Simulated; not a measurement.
# LuAl3, PBE: a self-consistent calculation at fixed positions

Program: an electronic-structure code (development build), plane waves with its own PAW datasets. The cell is a known structure type with other elements put in, then strained and with its atoms displaced. It was generated, and needn't be a real material.

## Input

Lengths are in Å, energies in eV and positions fractional. Keys for the starting density, mixing and convergence are left out.

```yaml
crystal:
  lattice:
    - [4.43931, 0.058588, 0.017655]
    - [0.058588, 4.173723, 0.033423]
    - [0.017655, 0.033423, 4.41106]
  atoms:
    - { symbol: Lu, position: [0.999176, 0.010692, 0.966687] }
    - { symbol: Al, position: [0.95482, 0.432921, 0.503837] }
    - { symbol: Al, position: [0.485176, 0.902859, 0.493071] }
    - { symbol: Al, position: [0.530071, 0.549623, 0.046035] }
kpoints:
  mp_grid: { grid: [4, 4, 4], shift: [0.0, 0.0, 0.5] }
magnetization:
  spin_polarized: false
scf:
  occupations: { method: fermi_dirac }
  lower_state_search: "off"
hamiltonian:
  pseudopotentials: { kind: paw }
  xc: pbe
basis:
  ecutwfc: 420
```

## Result

- Free energy: -16345.4515 eV per cell, -4086.3629 eV per atom (its zero depends on the PAW datasets)
- Energy extrapolated to zero smearing: -16345.4187 eV per cell
- Valence electrons: 34
- k-points at the start of the run: 32
- Spin: not polarised

Electrons near each atom are the smooth valence density's integral over a sphere (radii in Å: Lu 1.40, Al 1.40). The spheres may overlap, only waves up to 11 Å⁻¹ are summed, and the values aren't ionic charges.

| Atom | Electrons |
|---|---|
| Lu 1 | 22.99 |
| Al 2 | 2.04 |
| Al 3 | 2.05 |
| Al 4 | 2.09 |

Long-wave Fourier components of the smooth valence density, as its integral over the cell times exp(-iG·r), in electrons:

| h k l | d, Å | Re | Im |
|---|---|---|---|
| 1 0 0 | 4.438 | 19.1 | 0.65 |
| 0 0 1 | 4.411 | 18.6 | 3.85 |
| 0 1 0 | 4.172 | 18.7 | -0.75 |
| 1 0 1 | 3.140 | 16.7 | 4.00 |
| 1 0 -1 | 3.116 | 16.6 | -3.79 |
| 1 1 0 | 3.082 | 17.0 | -2.13 |
| 0 1 1 | 3.055 | 16.8 | 2.67 |
| 0 1 -1 | 3.008 | 16.0 | -4.71 |
| 1 -1 0 | 2.999 | 16.6 | 1.66 |
| 1 1 1 | 2.546 | 15.5 | 2.34 |
| 1 1 -1 | 2.507 | 14.9 | -3.92 |
| 1 -1 -1 | 2.487 | 15.2 | -2.09 |
| 1 -1 1 | 2.474 | 14.7 | 4.08 |
| 2 0 0 | 2.219 | 13.7 | 0.15 |

This state isn't known to be the ground state.
